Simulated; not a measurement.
# Sb2Be2Na2Ca2IP, a composed functional: a self-consistent calculation at fixed positions

Program: an electronic-structure code (development build), plane waves with its own PAW datasets. The cell is a stack of two films. It was generated, and needn't be a real material.

## Input

Lengths are in Å, energies in eV and positions fractional. Keys for the starting density, mixing and convergence are left out.

```yaml
crystal:
  lattice:
    - [4.265188, 0.00981, 0.000234]
    - [-2.124098, 3.569844, 0.015231]
    - [0.000962, 0.072897, 17.05891]
  atoms:
    - { symbol: Sb, position: [0.07634, 0.604777, 0.445323] }
    - { symbol: Sb, position: [0.313733, 0.213636, 0.204809] }
    - { symbol: Be, position: [0.974907, 0.613392, 0.210088] }
    - { symbol: Be, position: [0.363636, 0.239975, 0.45178] }
    - { symbol: Na, position: [0.653039, 0.855891, 0.32508] }
    - { symbol: Na, position: [0.679726, 0.887412, 0.063858] }
    - { symbol: Ca, position: [0.393806, 0.851268, 0.772986] }
    - { symbol: Ca, position: [0.120733, 0.114615, 0.606982] }
    - { symbol: I, position: [0.136323, 0.192943, 0.917706] }
    - { symbol: P, position: [0.740097, 0.46966, 0.683752] }
kpoints:
  mp_grid: { grid: [5, 5, 1], shift: [0.0, 0.5, 0.0] }
magnetization:
  spin_polarized: false
scf:
  occupations: { method: fermi_dirac }
  lower_state_search: "off"
hamiltonian:
  pseudopotentials: { kind: paw }
  xc: { exchange: pbe, correlation: lyp }
basis:
  ecutwfc: 420
```

## Result

- Free energy: -28028.1470 eV per cell, -2802.8147 eV per atom (its zero depends on the PAW datasets)
- Energy extrapolated to zero smearing: -28028.1429 eV per cell
- Valence electrons: 94
- k-points at the start of the run: 13
- Spin: not polarised

Electrons near each atom are the smooth valence density's integral over a sphere (radii in Å: Sb 1.40, Be 1.31, Na 1.40, Ca 1.40, I 1.40, P 1.39). The spheres may overlap, only waves up to 11 Å⁻¹ are summed, and the values aren't ionic charges.

| Atom | Electrons |
|---|---|
| Sb 1 | 13.35 |
| Sb 2 | 13.38 |
| Be 3 | 1.92 |
| Be 4 | 1.89 |
| Na 5 | 8.33 |
| Na 6 | 8.19 |
| Ca 7 | 8.47 |
| Ca 8 | 8.57 |
| I 9 | 15.15 |
| P 10 | 4.65 |

Long-wave Fourier components of the smooth valence density, as its integral over the cell times exp(-iG·r), in electrons:

| h k l | d, Å | Re | Im |
|---|---|---|---|
| 0 0 1 | 17.058 | -0.67 | -4.41 |
| 0 0 2 | 8.529 | -1.82 | 6.25 |
| 0 0 3 | 5.686 | -2.90 | 4.43 |
| 0 0 4 | 4.265 | -1.61 | 16.7 |
| 1 0 0 | 3.670 | 5.54 | -17.4 |
| 1 -1 0 | 3.655 | 13.2 | 7.30 |
| 1 0 1 | 3.592 | -2.07 | 6.33 |
| 1 0 -1 | 3.585 | -13.1 | -6.65 |
| 1 -1 -1 | 3.577 | 15.1 | 12.5 |
| 0 1 0 | 3.575 | 13.5 | -4.31 |
| 1 -1 1 | 3.571 | 16.1 | 4.83 |
| 0 1 1 | 3.505 | 15.2 | -9.76 |
| 0 1 -1 | 3.493 | 9.25 | -12.5 |
| 0 0 5 | 3.412 | 2.38 | -5.48 |

This state isn't known to be the ground state.
